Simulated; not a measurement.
# ErS2Rb, a composed functional: a self-consistent calculation at fixed positions

Program: an electronic-structure code (development build), plane waves with its own PAW datasets. The cell matches entry 4030787 of the Crystallography Open Database, at 0.997 times its volume per atom.

## Input

Lengths are in Å, energies in eV and positions fractional. Keys for the starting density, mixing and convergence are left out.

```yaml
crystal:
  lattice:
    - [4.022406, 0.0, 0.0]
    - [-2.011203, 3.483507, 0.0]
    - [0.0, -2.322335, 7.593884]
  atoms:
    - { symbol: Er, position: [0.5, 0.0, 0.5] }
    - { symbol: S, position: [0.2311, 0.4622, 0.6933] }
    - { symbol: S, position: [0.7689, 0.5378, 0.3067] }
    - { symbol: Rb, position: [0.0, 0.0, 0.0] }
kpoints:
  mp_grid: { grid: [5, 5, 3], shift: [0.0, 0.5, 0.0] }
magnetization:
  spin_polarized: false
scf:
  occupations: { method: cold, width: 0.1687 }
  lower_state_search: "off"
hamiltonian:
  pseudopotentials: { kind: paw }
  xc:
    exchange: { pbe: { weight: 1.0, kappa: 0.581, mu: 0.149 } }
    correlation: pbesol
basis:
  ecutwfc: 420
```

## Result

- Free energy: -17017.9000 eV per cell, -4254.4750 eV per atom (its zero depends on the PAW datasets)
- Energy extrapolated to zero smearing: -17017.9057 eV per cell
- Valence electrons: 43
- k-points at the start of the run: 24
- Spin: not polarised

Electrons near each atom are the smooth valence density's integral over a sphere (radii in Å: Er 1.40, S 1.32, Rb 1.40). The spheres may overlap, only waves up to 11 Å⁻¹ are summed, and the values aren't ionic charges.

| Atom | Electrons |
|---|---|
| Er 1 | 19.96 |
| S 2 | 5.32 |
| S 3 | 5.32 |
| Rb 4 | 7.48 |

Long-wave Fourier components of the smooth valence density, as its integral over the cell times exp(-iG·r), in electrons:

| h k l | d, Å | Re | Im |
|---|---|---|---|
| 0 0 1 | 7.594 | -16.3 | 0.00 |
| 0 0 2 | 3.797 | 16.2 | 0.00 |
| 0 1 -1 | 3.443 | -10.0 | 0.00 |
| 1 0 0 | 3.443 | -10.0 | 0.00 |
| 1 -1 0 | 3.443 | -10.0 | 0.00 |
| 0 1 0 | 3.331 | 14.0 | 0.00 |
| 1 0 -1 | 3.331 | 14.0 | 0.00 |
| 1 -1 1 | 3.331 | 14.0 | 0.00 |
| 0 1 -2 | 2.972 | 23.2 | 0.00 |
| 1 0 1 | 2.972 | 23.2 | 0.00 |
| 1 -1 -1 | 2.972 | 23.2 | 0.00 |
| 0 1 1 | 2.767 | -7.47 | 0.00 |
| 1 0 -2 | 2.767 | -7.47 | 0.00 |
| 1 -1 2 | 2.767 | -7.47 | 0.00 |

This state isn't known to be the ground state.
